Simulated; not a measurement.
# Bi4Se4Ca2, r2SCAN: a self-consistent calculation at fixed positions

Program: an electronic-structure code (development build), plane waves with its own PAW datasets. The cell is a slab in vacuum. It was generated, and needn't be a real material.

## Input

Lengths are in Å, energies in eV and positions fractional. Keys for the starting density, mixing and convergence are left out.

```yaml
crystal:
  lattice:
    - [3.991668, 0.0, 0.0]
    - [2.195572, 9.695079, 0.0]
    - [0.0, 0.0, 17.282914]
  atoms:
    - { symbol: Bi, position: [0.444249, 0.192756, 0.111436] }
    - { symbol: Bi, position: [0.924916, 0.101033, 0.31362] }
    - { symbol: Bi, position: [0.105917, 0.75552, 0.158244] }
    - { symbol: Bi, position: [0.57636, 0.70587, 0.337166] }
    - { symbol: Se, position: [0.671099, 0.594759, 0.063449] }
    - { symbol: Se, position: [0.177469, 0.577836, 0.267524] }
    - { symbol: Se, position: [0.799759, 0.319419, 0.195023] }
    - { symbol: Se, position: [0.259275, 0.274753, 0.369518] }
    - { symbol: Ca, position: [0.988101, 0.008619, 0.031396] }
    - { symbol: Ca, position: [0.518402, 0.946089, 0.226813] }
kpoints:
  mp_grid: { grid: [5, 2, 1], shift: [0.0, 0.5, 0.0] }
magnetization:
  spin_polarized: false
scf:
  occupations: { method: gaussian, width: 0.1056 }
  lower_state_search: "off"
hamiltonian:
  pseudopotentials: { kind: paw }
  xc: r2scan
basis:
  ecutwfc: 500
```

## Result

- Free energy: -75196.6359 eV per cell, -7519.6636 eV per atom (its zero depends on the PAW datasets)
- Energy extrapolated to zero smearing: -75196.6009 eV per cell
- Valence electrons: 144
- k-points at the start of the run: 5
- Spin: not polarised

Electrons near each atom are the smooth valence density's integral over a sphere (radii in Å: Bi 1.40, Se 1.40, Ca 1.40). The spheres may overlap, only waves up to 11 Å⁻¹ are summed, and the values aren't ionic charges.

| Atom | Electrons |
|---|---|
| Bi 1 | 12.99 |
| Bi 2 | 12.89 |
| Bi 3 | 12.91 |
| Bi 4 | 12.92 |
| Se 5 | 14.73 |
| Se 6 | 15.09 |
| Se 7 | 14.93 |
| Se 8 | 14.87 |
| Ca 9 | 8.39 |
| Ca 10 | 8.69 |

Long-wave Fourier components of the smooth valence density, as its integral over the cell times exp(-iG·r), in electrons:

| h k l | d, Å | Re | Im |
|---|---|---|---|
| 0 0 1 | 17.283 | 24.2 | -108 |
| 0 1 0 | 9.695 | -4.65 | -4.77 |
| 0 0 2 | 8.642 | -36.2 | -12.4 |
| 0 1 1 | 8.456 | -2.92 | 11.8 |
| 0 1 -1 | 8.456 | 4.53 | 1.41 |
| 0 1 2 | 6.451 | 9.19 | 0.68 |
| 0 1 -2 | 6.451 | -1.41 | -1.71 |
| 0 0 3 | 5.761 | 17.1 | -7.84 |
| 0 1 3 | 4.953 | -6.63 | 2.24 |
| 0 1 -3 | 4.953 | 9.30 | 2.71 |
| 0 2 0 | 4.848 | -22.0 | -29.0 |
| 0 2 1 | 4.667 | -8.88 | 12.8 |
| 0 2 -1 | 4.667 | 26.3 | -28.4 |
| 0 0 4 | 4.321 | -11.6 | -23.8 |

This state isn't known to be the ground state.
